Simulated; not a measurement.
# S2Au3Cs, r2SCAN: a self-consistent calculation at fixed positions

Program: an electronic-structure code (development build), plane waves with its own PAW datasets. The cell is a known structure type with other elements put in, at an estimated volume, with no exact symmetry. It was generated, and needn't be a real material. It carries a charge of -2 e.

## Input

Lengths are in Å, energies in eV and positions fractional. Keys for the starting density, mixing and convergence are left out.

```yaml
crystal:
  lattice:
    - [6.4910692, 0.13182532, -0.09447864]
    - [-3.13137038, 5.49123603, 0.06432192]
    - [-0.07751144, 0.01618272, 5.33757664]
  atoms:
    - { symbol: S, position: [0.664552, 0.327268, 0.298532] }
    - { symbol: S, position: [0.318168, 0.642025, 0.712282] }
    - { symbol: Au, position: [0.493705, 0.99871, 0.0047] }
    - { symbol: Au, position: [0.995488, 0.49657, 0.011235] }
    - { symbol: Au, position: [0.528194, 0.495916, 0.006867] }
    - { symbol: Cs, position: [0.005352, 0.989432, 0.488169] }
kpoints:
  mp_grid: { grid: [3, 3, 4], shift: [0.0, 0.5, 0.0] }
magnetization:
  spin_polarized: false
scf:
  occupations: { method: fermi_dirac, width: 0.0204 }
  lower_state_search: "off"
hamiltonian:
  pseudopotentials: { kind: paw }
  xc: r2scan
total_charge: -2
basis:
  ecutwfc: 500
```

## Result

- Free energy: -46973.2164 eV per cell, -7828.8694 eV per atom (its zero depends on the PAW datasets)
- Energy extrapolated to zero smearing: -46973.2107 eV per cell
- Valence electrons: 80
- k-points at the start of the run: 19
- Spin: not polarised

Electrons near each atom are the smooth valence density's integral over a sphere (radii in Å: S 1.32, Au 1.40, Cs 1.40). The spheres may overlap, only waves up to 11 Å⁻¹ are summed, and the values aren't ionic charges.

| Atom | Electrons |
|---|---|
| S 1 | 5.57 |
| S 2 | 5.38 |
| Au 3 | 17.89 |
| Au 4 | 17.90 |
| Au 5 | 17.99 |
| Cs 6 | 6.74 |

Long-wave Fourier components of the smooth valence density, as the integral over the cell of the density times exp(-iG·r), in electrons:

| h k l | d, Å | Re | Im |
|---|---|---|---|
| 1 0 0 | 5.703 | -14.4 | 2.26 |
| 0 1 0 | 5.554 | -15.4 | -0.68 |
| 1 -1 0 | 5.503 | -15.1 | -4.34 |
| 0 0 1 | 5.336 | 40.0 | -2.66 |
| 1 0 -1 | 3.940 | -23.8 | 2.36 |
| 1 -1 -1 | 3.886 | -11.5 | -3.49 |
| 0 1 1 | 3.861 | -22.9 | -0.25 |
| 1 0 1 | 3.854 | -10.9 | 2.33 |
| 0 1 -1 | 3.834 | -11.4 | -0.76 |
| 1 -1 1 | 3.778 | -23.4 | -2.05 |
| 1 1 0 | 3.273 | -3.45 | -2.09 |
| 2 -1 0 | 3.243 | -2.37 | 4.72 |
| 1 -2 0 | 3.160 | -3.15 | 0.95 |
| 2 0 0 | 2.852 | 32.8 | -2.82 |

This state isn't known to be the ground state.
